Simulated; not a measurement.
# Hf2Li4F12, PBE: a self-consistent calculation at fixed positions

Program: an electronic-structure code (development build), plane waves with its own PAW datasets. The cell is a slab in vacuum. It was generated, and needn't be a real material.

## Input

Lengths are in Å, energies in eV and positions fractional. Keys for the starting density, mixing and convergence are left out.

```yaml
crystal:
  lattice:
    - [4.788832, 0.0, 0.0]
    - [2.374274, 4.161126, 0.0]
    - [0.0, 0.0, 26.76241369]
  atoms:
    - { symbol: Hf, position: [0.010793, 0.986868, 0.35242301] }
    - { symbol: Hf, position: [0.009529, 0.987425, 0.51879327] }
    - { symbol: Li, position: [0.327113, 0.347397, 0.43543731] }
    - { symbol: Li, position: [0.322936, 0.340885, 0.60102514] }
    - { symbol: Li, position: [0.651313, 0.675832, 0.43697413] }
    - { symbol: Li, position: [0.65043, 0.674693, 0.60328831] }
    - { symbol: F, position: [0.984215, 0.339212, 0.39534701] }
    - { symbol: F, position: [0.000305, 0.313581, 0.55945278] }
    - { symbol: F, position: [0.684201, 0.986579, 0.39596056] }
    - { symbol: F, position: [0.663671, 0.981174, 0.56412127] }
    - { symbol: F, position: [0.336515, 0.679373, 0.39508229] }
    - { symbol: F, position: [0.321853, 0.661333, 0.56246774] }
    - { symbol: F, position: [0.677767, 0.322592, 0.47484755] }
    - { symbol: F, position: [0.668928, 0.321358, 0.64625077] }
    - { symbol: F, position: [0.315072, 0.007742, 0.47637915] }
    - { symbol: F, position: [0.336796, 0.98482, 0.64757699] }
    - { symbol: F, position: [0.995915, 0.674727, 0.47612421] }
    - { symbol: F, position: [0.004052, 0.658182, 0.64270311] }
kpoints:
  mp_grid: { grid: [4, 4, 1], shift: [0.0, 0.0, 0.0] }
magnetization:
  spin_polarized: false
scf:
  occupations: { method: fermi_dirac }
hamiltonian:
  pseudopotentials: { kind: paw }
  xc: pbe
basis:
  ecutwfc: 420
efield:
  axis: 3
  dipole_correction: true
```

## Result

- Free energy: -41974.0230 eV per cell, -2331.8902 eV per atom (its zero depends on the PAW datasets)
- Energy extrapolated to zero smearing: -41973.8306 eV per cell
- Valence electrons: 148
- k-points at the start of the run: 10
- Spin: not polarised

Electrons near each atom are the smooth valence density's integral over a sphere (radii in Å: Hf 1.40, Li 1.40, F 0.96). The spheres may overlap, only waves up to 11 Å⁻¹ are summed, and the values aren't ionic charges.

| Atom | Electrons |
|---|---|
| Hf 1 | 24.14 |
| Hf 2 | 25.07 |
| Li 3 | 3.89 |
| Li 4 | 4.02 |
| Li 5 | 4.24 |
| Li 6 | 4.05 |
| F 7 | 6.75 |
| F 8 | 6.81 |
| F 9 | 6.77 |
| F 10 | 6.76 |
| F 11 | 6.80 |
| F 12 | 6.80 |
| F 13 | 6.81 |
| F 14 | 6.44 |
| F 15 | 6.84 |
| F 16 | 6.45 |
| F 17 | 6.84 |
| F 18 | 6.47 |

Long-wave Fourier components of the smooth valence density, as its integral over the cell times exp(-iG·r), in electrons:

| h k l | d, Å | Re | Im |
|---|---|---|---|
| 0 0 1 | 26.762 | -121 | -7.64 |
| 0 0 2 | 13.381 | 57.5 | 8.40 |
| 0 0 3 | 8.921 | 0.25 | -1.12 |
| 0 0 4 | 6.691 | -21.2 | -9.58 |
| 0 0 5 | 5.353 | 4.89 | 17.8 |
| 0 0 6 | 4.460 | 23.2 | -20.1 |
| 0 1 0 | 4.161 | 37.6 | 4.55 |
| 1 0 0 | 4.159 | 37.9 | -2.17 |
| 1 1 0 | 4.142 | 37.6 | -0.27 |
| 0 1 1 | 4.112 | -28.4 | -17.4 |
| 0 1 -1 | 4.112 | -30.8 | 10.3 |
| 1 0 1 | 4.110 | -30.4 | -13.0 |
| 1 0 -1 | 4.110 | -30.0 | 16.5 |
| 1 1 1 | 4.093 | -29.8 | -14.2 |

This state isn't known to be the ground state.
